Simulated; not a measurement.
# Hf2Pt2, HSE06: a self-consistent calculation at fixed positions

Program: an electronic-structure code (development build), plane waves with its own PAW datasets. The cell is strained, with displaced atoms. It was generated, and needn't be a real material.

## Input

Lengths are in Å, energies in eV and positions fractional. Keys for the starting density, mixing and convergence are left out.

```yaml
crystal:
  lattice:
    - [6.52193, 0.00329, -0.009011]
    - [0.001645, 3.288128, 0.012416]
    - [-0.004506, 0.012416, 3.111024]
  atoms:
    - { symbol: Hf, position: [0.0479, 0.001895, 0.066805] }
    - { symbol: Hf, position: [0.518367, 0.960008, 0.958128] }
    - { symbol: Pt, position: [0.223143, 0.529225, 0.530978] }
    - { symbol: Pt, position: [0.740467, 0.541076, 0.499866] }
kpoints:
  mp_grid: { grid: [2, 4, 4], shift: [0, 0, 0] }
magnetization:
  spin_polarized: false
scf:
  occupations: { method: fermi_dirac }
hamiltonian:
  pseudopotentials: { kind: paw }
  xc: hse06
basis:
  ecutwfc: 420
```

## Result

The hybrid ran on the mesh above. Its free energy and density were then corrected to a 3×6×6 mesh, by adding the change that a PBE run showed between the two meshes.

- Free energy: -56495.9099 eV per cell, -14123.9775 eV per atom (its zero depends on the PAW datasets)
- Valence electrons: 88
- k-points at the start of the run: 20
- Spin: not polarised

Electrons near each atom are the smooth valence density's integral over a sphere (radii in Å: Hf 1.40, Pt 1.40). The spheres may overlap, only waves up to 11 Å⁻¹ are summed, and the values aren't ionic charges.

| Atom | Electrons |
|---|---|
| Hf 1 | 24.45 |
| Hf 2 | 24.23 |
| Pt 3 | 17.62 |
| Pt 4 | 17.35 |

Long-wave Fourier components of the smooth valence density, as its integral over the cell times exp(-iG·r), in electrons:

| h k l | d, Å | Re | Im |
|---|---|---|---|
| 1 0 0 | 6.522 | 0.84 | -4.05 |
| 0 1 0 | 3.288 | 13.2 | 9.63 |
| 2 0 0 | 3.261 | 10.2 | -20.0 |
| 0 0 1 | 3.111 | 11.0 | -0.46 |
| 1 1 0 | 2.937 | -2.60 | -7.41 |
| 1 -1 0 | 2.935 | 0.12 | 1.14 |
| 1 0 -1 | 2.811 | -1.91 | 7.44 |
| 1 0 1 | 2.805 | -3.04 | -13.4 |
| 2 1 0 | 2.317 | 41.6 | -7.71 |
| 2 -1 0 | 2.314 | 38.6 | -7.40 |
| 0 1 1 | 2.269 | 39.4 | -3.87 |
| 2 0 -1 | 2.254 | 40.0 | -4.16 |
| 0 1 -1 | 2.251 | 41.5 | 3.39 |
| 2 0 1 | 2.248 | 36.1 | -9.20 |

This state isn't known to be the ground state.
